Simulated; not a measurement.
# Cu2ZnSnS4, r2SCAN: a self-consistent calculation at fixed positions

Program: an electronic-structure code (development build), plane waves with its own PAW datasets. The cell matches entry 4328658 of the Crystallography Open Database, at 1.037 times its volume per atom.

## Input

Lengths are in Å, energies in eV and positions fractional. Keys for the starting density, mixing and convergence are left out.

```yaml
crystal:
  lattice:
    - [-2.75015577, 2.75015577, 5.49079717]
    - [2.75015577, -2.75015577, 5.49079717]
    - [2.75015577, 2.75015577, -5.49079717]
  atoms:
    - { symbol: Cu, position: [0.0, 0.0, 0.0] }
    - { symbol: Cu, position: [0.75, 0.25, 0.5] }
    - { symbol: Zn, position: [0.25, 0.75, 0.5] }
    - { symbol: Sn, position: [0.5, 0.5, 0.0] }
    - { symbol: S, position: [0.37161, 0.88441, 0.9996] }
    - { symbol: S, position: [0.11559, 0.11519, 0.4872] }
    - { symbol: S, position: [0.88481, 0.37201, 0.0004] }
    - { symbol: S, position: [0.62799, 0.62839, 0.5128] }
kpoints:
  mp_grid: { grid: [4, 4, 5], shift: [0.0, 0.0, 0.0] }
magnetization:
  spin_polarized: true
scf:
  occupations: { method: tetrahedron }
hamiltonian:
  pseudopotentials: { kind: paw }
  xc: r2scan
basis:
  ecutwfc: 500
```

## Result

- Free energy: -26254.5398 eV per cell, -3281.8175 eV per atom (its zero depends on the PAW datasets)
- Valence electrons: 88
- k-points at the start of the run: 42
- Spin: collinear, with every site's spin moment under 0.01 μB

Electrons near each atom are the smooth valence density's integral over a sphere (radii in Å: Cu 1.40, Zn 1.40, Sn 1.40, S 1.32). The spheres may overlap, only waves up to 11 Å⁻¹ are summed, and the values aren't ionic charges.

| Atom | Electrons |
|---|---|
| Cu 1 | 18.60 |
| Cu 2 | 18.60 |
| Zn 3 | 11.39 |
| Sn 4 | 12.31 |
| S 5 | 5.43 |
| S 6 | 5.43 |
| S 7 | 5.43 |
| S 8 | 5.43 |

Long-wave Fourier components of the smooth valence density, as its integral over the cell times exp(-iG·r), in electrons:

| h k l | d, Å | Re | Im |
|---|---|---|---|
| 1 1 -1 | 5.491 | 0.14 | 0.00 |
| 0 1 0 | 4.918 | 6.61 | -6.79 |
| 0 1 -1 | 4.918 | 6.61 | 6.79 |
| 1 0 0 | 4.918 | 6.61 | 6.79 |
| 1 0 -1 | 4.918 | 6.61 | -6.79 |
| 0 0 1 | 3.889 | 0.19 | 0.00 |
| 1 -1 0 | 3.889 | 0.19 | 0.00 |
| 0 2 -1 | 3.174 | 47.0 | 11.5 |
| 1 1 0 | 3.174 | 47.0 | -11.5 |
| 1 1 -2 | 3.174 | 47.0 | -11.5 |
| 2 0 -1 | 3.174 | 47.0 | 11.5 |
| 1 2 -2 | 3.047 | 6.28 | -6.26 |
| 1 2 -1 | 3.047 | 6.28 | 6.26 |
| 2 1 -2 | 3.047 | 6.28 | 6.26 |

This state isn't known to be the ground state.
